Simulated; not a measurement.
# O6Ti2Pb2, PBE +U: a self-consistent calculation at fixed positions

Program: an electronic-structure code (development build), plane waves with its own PAW datasets. The cell is a known structure type with other elements put in, at an estimated volume. It was generated, and needn't be a real material.

## Input

Lengths are in Å, energies in eV and positions fractional. Keys for the starting density, mixing and convergence are left out.

```yaml
crystal:
  lattice:
    - [2.75598226, 4.77349968, 0.0]
    - [-2.75598226, 4.77349968, 0.0]
    - [-2.75598226, 1.5911629, 4.64754083]
  atoms:
    - { symbol: O, position: [0.665, 0.085, 0.75] }
    - { symbol: O, position: [0.25, 0.915, 0.75] }
    - { symbol: O, position: [0.835, 0.5, 0.75] }
    - { symbol: O, position: [0.75, 0.085, 0.25] }
    - { symbol: O, position: [0.335, 0.915, 0.25] }
    - { symbol: O, position: [0.165, 0.5, 0.25] }
    - { symbol: Ti, position: [0.0, 0.0, 0.0] }
    - { symbol: Ti, position: [0.5, 0.0, 0.5] }
    - { symbol: Pb, position: [0.25, 0.5, 0.75] }
    - { symbol: Pb, position: [0.75, 0.5, 0.25] }
kpoints:
  mp_grid: { grid: [4, 5, 4], shift: [0.5, 0.0, 0.0] }
magnetization:
  spin_polarized: true
scf:
  occupations: { method: methfessel_paxton, width: 0.2397 }
hamiltonian:
  pseudopotentials: { kind: paw }
  xc: pbe
  hubbard:
    projectors: all-electron-ortho-atomic
    sites: [{ species: Ti, l: d, u_eff: 3.21 }]
    double_counting: amf
basis:
  ecutwfc: 420
```

## Result

- Free energy: -32223.4393 eV per cell, -3222.3439 eV per atom (its zero depends on the PAW datasets)
- Energy extrapolated to zero smearing: -32223.4398 eV per cell
- Valence electrons: 88
- k-points at the start of the run: 40
- Spin: collinear, with every site's spin moment under 0.01 μB

Electrons near each atom are the smooth valence density's integral over a sphere (radii in Å: O 0.95, Ti 1.40, Pb 1.40). The spheres may overlap, only waves up to 11 Å⁻¹ are summed, and the values aren't ionic charges.

| Atom | Electrons |
|---|---|
| O 1 | 5.69 |
| O 2 | 5.69 |
| O 3 | 5.69 |
| O 4 | 5.69 |
| O 5 | 5.69 |
| O 6 | 5.69 |
| Ti 7 | 11.48 |
| Ti 8 | 11.48 |
| Pb 9 | 12.00 |
| Pb 10 | 12.00 |

Long-wave Fourier components of the smooth valence density, as the integral over the cell of the density times exp(-iG·r), in electrons:

| h k l | d, Å | Re | Im |
|---|---|---|---|
| 0 1 0 | 3.939 | 5.71 | 0.00 |
| 1 0 -1 | 3.939 | 5.71 | 0.00 |
| 1 1 1 | 3.939 | 5.71 | 0.00 |
| 1 1 -1 | 2.815 | 21.3 | 0.00 |
| 0 1 2 | 2.815 | 21.3 | 0.00 |
| 1 0 1 | 2.815 | 21.3 | 0.00 |
| 1 2 1 | 2.756 | 16.5 | 0.00 |
| 1 -1 -1 | 2.756 | 16.5 | 0.00 |
| 2 1 0 | 2.756 | 16.5 | 0.00 |
| 1 2 0 | 2.370 | 14.1 | 0.00 |
| 1 -1 0 | 2.370 | -14.1 | 0.00 |
| 2 1 -1 | 2.370 | -14.1 | 0.00 |
| 1 -1 -2 | 2.370 | 14.1 | 0.00 |
| 2 1 1 | 2.370 | 14.1 | 0.00 |

This state isn't known to be the ground state.
